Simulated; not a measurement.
# Mn2W2O7, a composed functional: a self-consistent calculation at fixed positions

Program: an electronic-structure code (development build), plane waves with its own PAW datasets. The cell is a crystal's, with a point defect. It was generated, and needn't be a real material.

## Input

Lengths are in Å, energies in eV and positions fractional. Keys for the starting density, mixing and convergence are left out.

```yaml
crystal:
  lattice:
    - [4.831695, 0.004441, 0.072149]
    - [0.0053, 5.694154, 0.149761]
    - [-0.024838, 0.129783, 5.05454]
  atoms:
    - { symbol: Mn, position: [0.470012, 0.712792, 0.210886] }
    - { symbol: Mn, position: [0.538664, 0.30384, 0.714177] }
    - { symbol: W, position: [0.001129, 0.203775, 0.260667] }
    - { symbol: W, position: [0.026542, 0.799445, 0.748597] }
    - { symbol: O, position: [0.802848, 0.091648, 0.551644] }
    - { symbol: O, position: [0.809734, 0.882906, 0.062092] }
    - { symbol: O, position: [0.202437, 0.900353, 0.430743] }
    - { symbol: O, position: [0.262525, 0.382745, 0.358194] }
    - { symbol: O, position: [0.749029, 0.394477, 0.134024] }
    - { symbol: O, position: [0.73714, 0.632633, 0.605994] }
    - { symbol: O, position: [0.23074, 0.593966, 0.925101] }
kpoints:
  mp_grid: { grid: [4, 3, 4], shift: [0.5, 0.5, 0.5] }
magnetization:
  spin_polarized: false
scf:
  occupations: { method: fermi_dirac }
  lower_state_search: "off"
hamiltonian:
  pseudopotentials: { kind: paw }
  xc: { exchange: slater, correlation: lda }
basis:
  ecutwfc: 420
```

## Result

- Free energy: -31822.7631 eV per cell, -2892.9785 eV per atom (its zero depends on the PAW datasets)
- Energy extrapolated to zero smearing: -31822.4784 eV per cell
- Valence electrons: 100
- k-points at the start of the run: 24
- Spin: not polarised

Electrons near each atom are the smooth valence density's integral over a sphere (radii in Å: Mn 1.40, W 1.40, O 0.95). The spheres may overlap, only waves up to 11 Å⁻¹ are summed, and the values aren't ionic charges.

| Atom | Electrons |
|---|---|
| Mn 1 | 14.44 |
| Mn 2 | 14.15 |
| W 3 | 13.86 |
| W 4 | 13.53 |
| O 5 | 5.79 |
| O 6 | 5.65 |
| O 7 | 5.76 |
| O 8 | 5.79 |
| O 9 | 5.74 |
| O 10 | 5.63 |
| O 11 | 5.78 |

Long-wave Fourier components of the smooth valence density, as its integral over the cell times exp(-iG·r), in electrons:

| h k l | d, Å | Re | Im |
|---|---|---|---|
| 0 1 0 | 5.688 | -4.33 | 4.34 |
| 0 0 1 | 5.049 | -4.80 | -5.00 |
| 1 0 0 | 4.832 | 0.96 | 3.92 |
| 0 1 1 | 3.877 | -6.00 | 7.55 |
| 1 1 0 | 3.686 | 22.3 | 3.97 |
| 0 1 -1 | 3.683 | -5.21 | 9.17 |
| 1 -1 0 | 3.680 | 8.25 | 2.17 |
| 1 0 1 | 3.508 | -6.98 | 0.56 |
| 1 0 -1 | 3.474 | 4.98 | 1.52 |
| 1 1 1 | 3.037 | -31.8 | 3.48 |
| 1 -1 -1 | 3.011 | -34.9 | 8.21 |
| 1 -1 1 | 2.938 | 27.5 | 5.37 |
| 1 1 -1 | 2.920 | 29.5 | -0.61 |
| 0 2 0 | 2.844 | -21.8 | 6.61 |

This state isn't known to be the ground state.
